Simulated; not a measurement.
# PbCoO3, PBE0: a self-consistent calculation at fixed positions

Program: an electronic-structure code (development build), plane waves with its own PAW datasets. The cell is a known structure type with other elements put in, at an estimated volume. It was generated, and needn't be a real material.

## Input

Lengths are in Å, energies in eV and positions fractional. Keys for the starting density, mixing and convergence are left out.

```yaml
crystal:
  lattice:
    - [3.902708, 0.0, 0.0]
    - [0.0, 3.902708, 0.0]
    - [0.0, 0.0, 3.902708]
  atoms:
    - { symbol: Pb, position: [0.0, 0.0, 0.0] }
    - { symbol: Co, position: [0.5, 0.5, 0.5], spin: 3.0 }
    - { symbol: O, position: [0.5, 0.5, 0.0] }
    - { symbol: O, position: [0.5, 0.0, 0.5] }
    - { symbol: O, position: [0.0, 0.5, 0.5] }
kpoints:
  mp_grid: { grid: [5, 5, 5], shift: [0, 0, 0] }
magnetization:
  spin_polarized: true
scf:
  occupations: { method: fermi_dirac, width: 0.0531 }
hamiltonian:
  pseudopotentials: { kind: paw }
  xc: pbe0
basis:
  ecutwfc: 420
```

## Result

- Free energy: -18729.2361 eV per cell, -3745.8472 eV per atom (its zero depends on the PAW datasets)
- Energy extrapolated to zero smearing: -18729.2353 eV per cell
- Valence electrons: 49
- k-points at the start of the run: 10
- Spin: collinear
- Total spin moment of the cell: about 3.4 μB

Electrons near each atom are the smooth valence density's integral over a sphere (radii in Å: Pb 1.40, Co 1.39, O 0.95). The spheres may overlap, only waves up to 11 Å⁻¹ are summed, and the values aren't ionic charges. The spin moments are the program's own, from other spheres that don't overlap.

| Atom | Electrons | Spin moment, μB |
|---|---|---|
| Pb 1 | 11.71 | 0.05 |
| Co 2 | 17.18 | 2.75 |
| O 3 | 5.64 | 0.12 |
| O 4 | 5.64 | 0.12 |
| O 5 | 5.64 | 0.20 |

Long-wave Fourier components of the smooth valence density, as the integral over the cell of the density times exp(-iG·r), in electrons:

| h k l | d, Å | Re | Im |
|---|---|---|---|
| 0 0 1 | 3.903 | -9.48 | 0.00 |
| 0 1 0 | 3.903 | -9.48 | 0.00 |
| 1 0 0 | 3.903 | -9.54 | 0.00 |
| 0 1 1 | 2.760 | 14.3 | 0.00 |
| 0 1 -1 | 2.760 | 14.2 | 0.00 |
| 1 0 1 | 2.760 | 14.3 | 0.00 |
| 1 0 -1 | 2.760 | 14.2 | 0.00 |
| 1 1 0 | 2.760 | 14.2 | 0.00 |
| 1 -1 0 | 2.760 | 14.3 | 0.00 |
| 1 1 1 | 2.253 | 5.39 | 0.00 |
| 1 1 -1 | 2.253 | 5.45 | 0.00 |
| 1 -1 1 | 2.253 | 5.37 | 0.00 |
| 1 -1 -1 | 2.253 | 5.39 | 0.00 |
| 0 0 2 | 1.951 | 22.0 | 0.00 |

This state isn't known to be the ground state. A hybrid can settle in a wrong state on a partly filled d or f shell, so these values are doubtful.
